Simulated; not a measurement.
# Tm2As6Fe2, PBE: a self-consistent calculation at fixed positions

Program: an electronic-structure code (development build), plane waves with its own PAW datasets. The cell is a known structure type with other elements put in, then strained and with its atoms displaced. It was generated, and needn't be a real material.

## Input

Lengths are in Å, energies in eV and positions fractional. Keys for the starting density, mixing and convergence are left out.

```yaml
crystal:
  lattice:
    - [3.314649, 5.737308, 0.000769]
    - [-3.30887, 5.733972, -0.001206]
    - [0.001647, -0.00021, 5.524618]
  atoms:
    - { symbol: Tm, position: [0.317559, 0.318573, 0.798579] }
    - { symbol: Tm, position: [0.650841, 0.67143, 0.271178] }
    - { symbol: As, position: [0.186128, 0.095397, 0.254741] }
    - { symbol: As, position: [0.773914, 0.393, 0.71273] }
    - { symbol: As, position: [0.702611, 0.149963, 0.217473] }
    - { symbol: As, position: [0.869062, 0.836705, 0.730669] }
    - { symbol: As, position: [0.163781, 0.682711, 0.260177] }
    - { symbol: As, position: [0.299041, 0.923022, 0.741029] }
    - { symbol: Fe, position: [0.99891, 0.012439, 0.001435] }
    - { symbol: Fe, position: [0.021819, 0.009832, 0.50966] }
kpoints:
  mp_grid: { grid: [3, 3, 3], shift: [0.5, 0.0, 0.5] }
magnetization:
  spin_polarized: false
scf:
  occupations: { method: fermi_dirac }
  lower_state_search: "off"
hamiltonian:
  pseudopotentials: { kind: paw }
  xc: pbe
basis:
  ecutwfc: 420
```

## Result

- Free energy: -63921.1109 eV per cell, -6392.1111 eV per atom (its zero depends on the PAW datasets)
- Energy extrapolated to zero smearing: -63920.6804 eV per cell
- Valence electrons: 168
- k-points at the start of the run: 14
- Spin: not polarised

Electrons near each atom are the smooth valence density's integral over a sphere (radii in Å: Tm 1.40, As 1.40, Fe 1.40). The spheres may overlap, only waves up to 11 Å⁻¹ are summed, and the values aren't ionic charges.

| Atom | Electrons |
|---|---|
| Tm 1 | 20.81 |
| Tm 2 | 20.79 |
| As 3 | 14.70 |
| As 4 | 13.90 |
| As 5 | 14.25 |
| As 6 | 14.13 |
| As 7 | 14.08 |
| As 8 | 14.48 |
| Fe 9 | 16.81 |
| Fe 10 | 17.04 |

Long-wave Fourier components of the smooth valence density, as its integral over the cell times exp(-iG·r), in electrons:

| h k l | d, Å | Re | Im |
|---|---|---|---|
| 1 0 0 | 5.739 | 23.8 | -4.58 |
| 1 1 0 | 5.736 | 24.7 | -10.1 |
| 0 1 0 | 5.734 | 32.4 | 0.54 |
| 0 0 1 | 5.525 | -0.56 | -0.16 |
| 1 0 1 | 3.981 | 8.65 | -2.05 |
| 0 1 -1 | 3.979 | -16.7 | -7.37 |
| 1 1 -1 | 3.979 | 9.00 | 20.7 |
| 1 0 -1 | 3.979 | -14.8 | -7.80 |
| 1 1 1 | 3.979 | -13.5 | 1.68 |
| 0 1 1 | 3.977 | 19.0 | -11.7 |
| 2 1 0 | 3.313 | 35.7 | 13.7 |
| 1 -1 0 | 3.312 | 40.5 | -18.2 |
| 1 2 0 | 3.310 | 34.9 | -6.95 |
| 2 0 0 | 2.869 | -30.3 | -8.81 |

This state isn't known to be the ground state.
